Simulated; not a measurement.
# Pd4Mo2, r2SCAN: a self-consistent calculation at fixed positions

Program: an electronic-structure code (development build), plane waves with its own PAW datasets. The cell is a known structure type with other elements put in, at an estimated volume. It was generated, and needn't be a real material.

## Input

Lengths are in Å, energies in eV and positions fractional. Keys for the starting density, mixing and convergence are left out.

```yaml
crystal:
  lattice:
    - [5.634937, 0.0, 0.0]
    - [0.0, 5.634937, 0.0]
    - [0.0, 0.0, 3.270781]
  atoms:
    - { symbol: Pd, position: [0.3018, 0.3018, 0.0] }
    - { symbol: Pd, position: [0.1982, 0.8018, 0.5] }
    - { symbol: Pd, position: [0.6982, 0.6982, 0.0] }
    - { symbol: Pd, position: [0.8018, 0.1982, 0.5] }
    - { symbol: Mo, position: [0.0, 0.0, 0.0] }
    - { symbol: Mo, position: [0.5, 0.5, 0.5] }
kpoints:
  mp_grid: { grid: [3, 3, 6], shift: [0.0, 0.0, 0.5] }
magnetization:
  spin_polarized: false
scf:
  occupations: { method: gaussian, width: 0.0467 }
  lower_state_search: "off"
hamiltonian:
  pseudopotentials: { kind: paw }
  xc: r2scan
basis:
  ecutwfc: 500
```

## Result

- Free energy: -37868.1714 eV per cell, -6311.3619 eV per atom (its zero depends on the PAW datasets)
- Energy extrapolated to zero smearing: -37868.1657 eV per cell
- Valence electrons: 100
- k-points at the start of the run: 9
- Spin: not polarised

Electrons near each atom are the smooth valence density's integral over a sphere (radii in Å: Pd 1.40, Mo 1.40). The spheres may overlap, only waves up to 11 Å⁻¹ are summed, and the values aren't ionic charges.

| Atom | Electrons |
|---|---|
| Pd 1 | 17.79 |
| Pd 2 | 17.79 |
| Pd 3 | 17.79 |
| Pd 4 | 17.79 |
| Mo 5 | 13.63 |
| Mo 6 | 13.63 |

Long-wave Fourier components of the smooth valence density, as its integral over the cell times exp(-iG·r), in electrons:

| h k l | d, Å | Re | Im |
|---|---|---|---|
| 1 1 0 | 3.985 | 25.1 | 0.00 |
| 1 -1 0 | 3.985 | 25.1 | 0.00 |
| 0 1 1 | 2.829 | 0.22 | 0.00 |
| 0 1 -1 | 2.829 | 0.22 | 0.00 |
| 1 0 1 | 2.829 | 0.22 | 0.00 |
| 1 0 -1 | 2.829 | 0.22 | 0.00 |
| 0 2 0 | 2.817 | -20.5 | 0.00 |
| 2 0 0 | 2.817 | -20.5 | 0.00 |
| 1 1 1 | 2.528 | -35.7 | 0.00 |
| 1 1 -1 | 2.528 | -35.7 | 0.00 |
| 1 -1 1 | 2.528 | 35.7 | 0.00 |
| 1 -1 -1 | 2.528 | 35.7 | 0.00 |
| 1 2 0 | 2.520 | 22.9 | 0.00 |
| 1 -2 0 | 2.520 | -22.9 | 0.00 |

This state isn't known to be the ground state.
